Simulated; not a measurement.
# Rb2CrCl4, a composed functional: a self-consistent calculation at fixed positions

Program: an electronic-structure code (development build), plane waves with its own PAW datasets. The cell is a slab in vacuum. It was generated, and needn't be a real material.

## Input

Lengths are in Å, energies in eV and positions fractional. Keys for the starting density, mixing and convergence are left out.

```yaml
crystal:
  lattice:
    - [5.140643, 0.0, 0.0]
    - [-0.020913, -5.160821, 0.0]
    - [0.0, 0.0, 22.77947708]
  atoms:
    - { symbol: Rb, position: [0.558595, 0.58338, 0.47327307] }
    - { symbol: Rb, position: [0.076384, 0.069934, 0.62685711] }
    - { symbol: Cr, position: [0.07082, 0.089093, 0.37314289] }
    - { symbol: Cl, position: [0.560179, 0.080004, 0.61670816] }
    - { symbol: Cl, position: [0.067285, 0.591193, 0.61519075] }
    - { symbol: Cl, position: [0.065331, 0.580878, 0.48093047] }
    - { symbol: Cl, position: [0.582818, 0.083462, 0.47860213] }
kpoints:
  mp_grid: { grid: [4, 4, 1], shift: [0.0, 0.5, 0.0] }
magnetization:
  spin_polarized: false
scf:
  occupations: { method: fermi_dirac }
  lower_state_search: "off"
hamiltonian:
  pseudopotentials: { kind: paw }
  xc:
    exchange: { pbe: { weight: 1.0, kappa: 0.479, mu: 0.2779 } }
    correlation: pbesol
efield:
  axis: 3
  dipole_correction: true
basis:
  ecutwfc: 420
```

## Result

- Free energy: -14329.7580 eV per cell, -2047.1083 eV per atom (its zero depends on the PAW datasets)
- Energy extrapolated to zero smearing: -14329.3378 eV per cell
- Valence electrons: 60
- k-points at the start of the run: 8
- Spin: not polarised

Electrons near each atom are the smooth valence density's integral over a sphere (radii in Å: Rb 1.40, Cr 1.40, Cl 1.28). The spheres may overlap, only waves up to 11 Å⁻¹ are summed, and the values aren't ionic charges.

| Atom | Electrons |
|---|---|
| Rb 1 | 7.73 |
| Rb 2 | 7.68 |
| Cr 3 | 12.50 |
| Cl 4 | 6.17 |
| Cl 5 | 6.18 |
| Cl 6 | 6.19 |
| Cl 7 | 6.20 |

Long-wave Fourier components of the smooth valence density, as its integral over the cell times exp(-iG·r), in electrons:

| h k l | d, Å | Re | Im |
|---|---|---|---|
| 0 0 1 | 22.779 | -48.7 | 2.48 |
| 0 0 2 | 11.390 | 22.1 | -2.23 |
| 0 0 3 | 7.593 | 3.71 | -1.59 |
| 0 0 4 | 5.695 | -14.8 | 7.36 |
| 0 1 0 | 5.161 | 10.2 | -5.43 |
| 1 0 0 | 5.141 | 10.3 | -5.32 |
| 0 1 1 | 5.033 | -7.66 | 0.94 |
| 0 1 -1 | 5.033 | -3.27 | 4.72 |
| 1 0 1 | 5.014 | -6.40 | 0.37 |
| 1 0 -1 | 5.014 | -4.72 | 5.42 |
| 0 1 2 | 4.701 | -2.77 | 5.41 |
| 0 1 -2 | 4.701 | -8.40 | 0.96 |
| 1 0 2 | 4.686 | -4.61 | 5.66 |
| 1 0 -2 | 4.686 | -6.40 | -0.20 |

This state isn't known to be the ground state.
